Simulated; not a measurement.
# Sr2NBr, PBEsol: a self-consistent calculation at fixed positions

Program: an electronic-structure code (development build), plane waves with its own PAW datasets. The cell is disordered. It was generated, and needn't be a real material.

## Input

Lengths are in Å, energies in eV and positions fractional. Keys for the starting density, mixing and convergence are left out.

```yaml
crystal:
  lattice:
    - [4.721867, -0.286527, -0.993773]
    - [0.663433, 5.083227, -0.266901]
    - [0.016411, -0.599832, 4.423623]
  atoms:
    - { symbol: Sr, position: [0.114898, 0.169836, 0.917685] }
    - { symbol: Sr, position: [0.600526, 0.658567, 0.9616] }
    - { symbol: "N", position: [0.116968, 0.609313, 0.372853] }
    - { symbol: Br, position: [0.681698, 0.219078, 0.345422] }
kpoints:
  mp_grid: { grid: [4, 4, 4], shift: [0.5, 0.5, 0.0] }
magnetization:
  spin_polarized: false
scf:
  occupations: { method: fermi_dirac, width: 0.1073 }
  lower_state_search: "off"
hamiltonian:
  pseudopotentials: { kind: paw }
  xc: pbesol
basis:
  ecutwfc: 420
```

## Result

- Free energy: -10100.5334 eV per cell, -2525.1333 eV per atom (its zero depends on the PAW datasets)
- Energy extrapolated to zero smearing: -10100.5038 eV per cell
- Valence electrons: 32
- k-points at the start of the run: 32
- Spin: not polarised

Electrons near each atom are the smooth valence density's integral over a sphere (radii in Å: Sr 1.40, N 1.02, Br 1.40). The spheres may overlap, only waves up to 11 Å⁻¹ are summed, and the values aren't ionic charges.

| Atom | Electrons |
|---|---|
| Sr 1 | 8.06 |
| Sr 2 | 8.04 |
| N 3 | 4.38 |
| Br 4 | 6.15 |

Long-wave Fourier components of the smooth valence density, as the integral over the cell of the density times exp(-iG·r), in electrons:

| h k l | d, Å | Re | Im |
|---|---|---|---|
| 0 1 0 | 5.041 | -3.07 | -2.24 |
| 1 0 0 | 4.739 | 1.02 | 0.85 |
| 0 0 1 | 4.315 | 6.15 | -2.36 |
| 0 1 -1 | 3.600 | 1.06 | -1.57 |
| 1 1 0 | 3.532 | 0.93 | -4.74 |
| 1 0 -1 | 3.525 | -3.79 | -0.23 |
| 1 -1 0 | 3.379 | 2.64 | 3.03 |
| 1 1 -1 | 3.159 | -9.91 | -10.2 |
| 0 1 1 | 3.030 | 1.20 | 2.24 |
| 1 0 1 | 2.936 | -0.29 | 0.18 |
| 1 -1 -1 | 2.678 | 11.5 | -3.97 |
| 1 -1 1 | 2.643 | 8.63 | 9.24 |
| 0 2 0 | 2.520 | -4.67 | -9.92 |
| 1 1 1 | 2.443 | 3.90 | -9.95 |

This state isn't known to be the ground state.
